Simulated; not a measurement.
# GeCdLi2, HSE06: a self-consistent calculation at fixed positions

Program: an electronic-structure code (development build), plane waves with its own PAW datasets. The cell is a known structure type with other elements put in, then strained and with its atoms displaced. It was generated, and needn't be a real material.

## Input

Lengths are in Å, energies in eV and positions fractional. Keys for the starting density, mixing and convergence are left out.

```yaml
crystal:
  lattice:
    - [0.014006, 3.103489, 3.144186]
    - [3.098379, -0.014553, 3.172745]
    - [3.099197, 3.132866, -0.01537]
  atoms:
    - { symbol: Ge, position: [0.519479, 0.473377, 0.502122] }
    - { symbol: Cd, position: [0.984354, 0.973079, 0.029776] }
    - { symbol: Li, position: [0.26542, 0.257542, 0.255119] }
    - { symbol: Li, position: [0.724044, 0.752203, 0.746996] }
kpoints:
  mp_grid: { grid: [3, 3, 3], shift: [0, 0, 0] }
magnetization:
  spin_polarized: false
scf:
  occupations: { method: fermi_dirac }
hamiltonian:
  pseudopotentials: { kind: paw }
  xc: hse06
basis:
  ecutwfc: 420
```

## Result

The hybrid ran on the mesh above. Its free energy and density were then corrected to a 5×5×5 mesh, by adding the change that a PBE run showed between the two meshes.

- Free energy: -12964.3110 eV per cell, -3241.0778 eV per atom (its zero depends on the PAW datasets)
- Valence electrons: 40
- k-points at the start of the run: 14
- Spin: not polarised

Electrons near each atom are the smooth valence density's integral over a sphere (radii in Å: Ge 1.40, Cd 1.40, Li 1.40). The spheres may overlap, only waves up to 11 Å⁻¹ are summed, and the values aren't ionic charges.

| Atom | Electrons |
|---|---|
| Ge 1 | 12.87 |
| Cd 2 | 18.82 |
| Li 3 | 3.00 |
| Li 4 | 3.01 |

Long-wave Fourier components of the smooth valence density, as its integral over the cell times exp(-iG·r), in electrons:

| h k l | d, Å | Re | Im |
|---|---|---|---|
| 0 0 1 | 3.628 | 3.97 | -2.66 |
| 0 1 0 | 3.627 | 4.19 | 0.76 |
| 1 1 1 | 3.605 | 5.02 | 0.86 |
| 1 0 0 | 3.584 | 3.74 | 2.75 |
| 1 1 0 | 3.166 | 19.6 | 4.14 |
| 1 0 1 | 3.125 | 19.8 | -2.67 |
| 0 1 1 | 3.092 | 19.7 | 1.41 |
| 0 1 -1 | 2.240 | 20.7 | 5.01 |
| 1 2 1 | 2.217 | 20.8 | 4.01 |
| 2 1 1 | 2.209 | 20.9 | 1.23 |
| 1 0 -1 | 2.207 | 20.8 | 2.18 |
| 1 1 2 | 2.203 | 21.1 | -0.99 |
| 1 -1 0 | 2.193 | 20.8 | -2.76 |
| 1 2 0 | 1.911 | 1.58 | 2.20 |

This state isn't known to be the ground state.
